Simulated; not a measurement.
# NiC2N2S2, a composed functional: a self-consistent calculation at fixed positions

Program: an electronic-structure code (development build), plane waves with its own PAW datasets. The cell is a known structure type with other elements put in, at an estimated volume. It was generated, and needn't be a real material.

## Input

Lengths are in Å, energies in eV and positions fractional. Keys for the starting density, mixing and convergence are left out.

```yaml
crystal:
  lattice:
    - [0.0, 3.745917, 0.0]
    - [5.327642, -1.872958, 0.0]
    - [1.694735, 0.0, -5.964431]
  atoms:
    - { symbol: Ni, position: [0.0, 0.0, 0.0] }
    - { symbol: C, position: [0.76443, 0.52886, 0.78138] }
    - { symbol: C, position: [0.23557, 0.47114, 0.21862] }
    - { symbol: "N", position: [0.86195, 0.7239, 0.82706] }
    - { symbol: "N", position: [0.13805, 0.2761, 0.17294] }
    - { symbol: S, position: [0.61852, 0.23704, 0.73194] }
    - { symbol: S, position: [0.38148, 0.76296, 0.26806] }
kpoints:
  mp_grid: { grid: [5, 4, 3], shift: [0.0, 0.0, 0.0] }
magnetization:
  spin_polarized: false
scf:
  occupations: { method: tetrahedron }
  lower_state_search: "off"
hamiltonian:
  pseudopotentials: { kind: paw }
  xc: { exchange: r2scan, correlation: pbe }
basis:
  ecutwfc: 500
```

## Result

- Free energy: -8927.2822 eV per cell, -1275.3260 eV per atom (its zero depends on the PAW datasets)
- Valence electrons: 48
- k-points at the start of the run: 31
- Spin: not polarised

Electrons near each atom are the smooth valence density's integral over a sphere (radii in Å: Ni 1.38, C 1.06, N 1.02, S 1.32). The spheres may overlap, only waves up to 11 Å⁻¹ are summed, and the values aren't ionic charges.

| Atom | Electrons |
|---|---|
| Ni 1 | 17.34 |
| C 2 | 4.89 |
| C 3 | 4.89 |
| N 4 | 5.39 |
| N 5 | 5.39 |
| S 6 | 5.61 |
| S 7 | 5.61 |

Long-wave Fourier components of the smooth valence density, as its integral over the cell times exp(-iG·r), in electrons:

| h k l | d, Å | Re | Im |
|---|---|---|---|
| 0 0 1 | 5.964 | 20.9 | 0.00 |
| 0 1 0 | 5.125 | 9.08 | 0.00 |
| 0 1 1 | 4.550 | 13.5 | 0.00 |
| 1 0 0 | 3.518 | 15.1 | 0.00 |
| 1 -1 0 | 3.518 | 15.1 | 0.00 |
| 0 1 -1 | 3.449 | 13.9 | 0.00 |
| 1 0 1 | 3.163 | 3.44 | 0.00 |
| 1 -1 -1 | 3.163 | 3.44 | 0.00 |
| 0 0 2 | 2.982 | 0.83 | 0.00 |
| 0 1 2 | 2.952 | 10.8 | 0.00 |
| 1 0 -1 | 2.913 | 27.6 | 0.00 |
| 1 -1 1 | 2.913 | 27.6 | 0.00 |
| 0 2 1 | 2.629 | 15.0 | 0.00 |
| 0 2 0 | 2.562 | 6.37 | 0.00 |

This state isn't known to be the ground state.
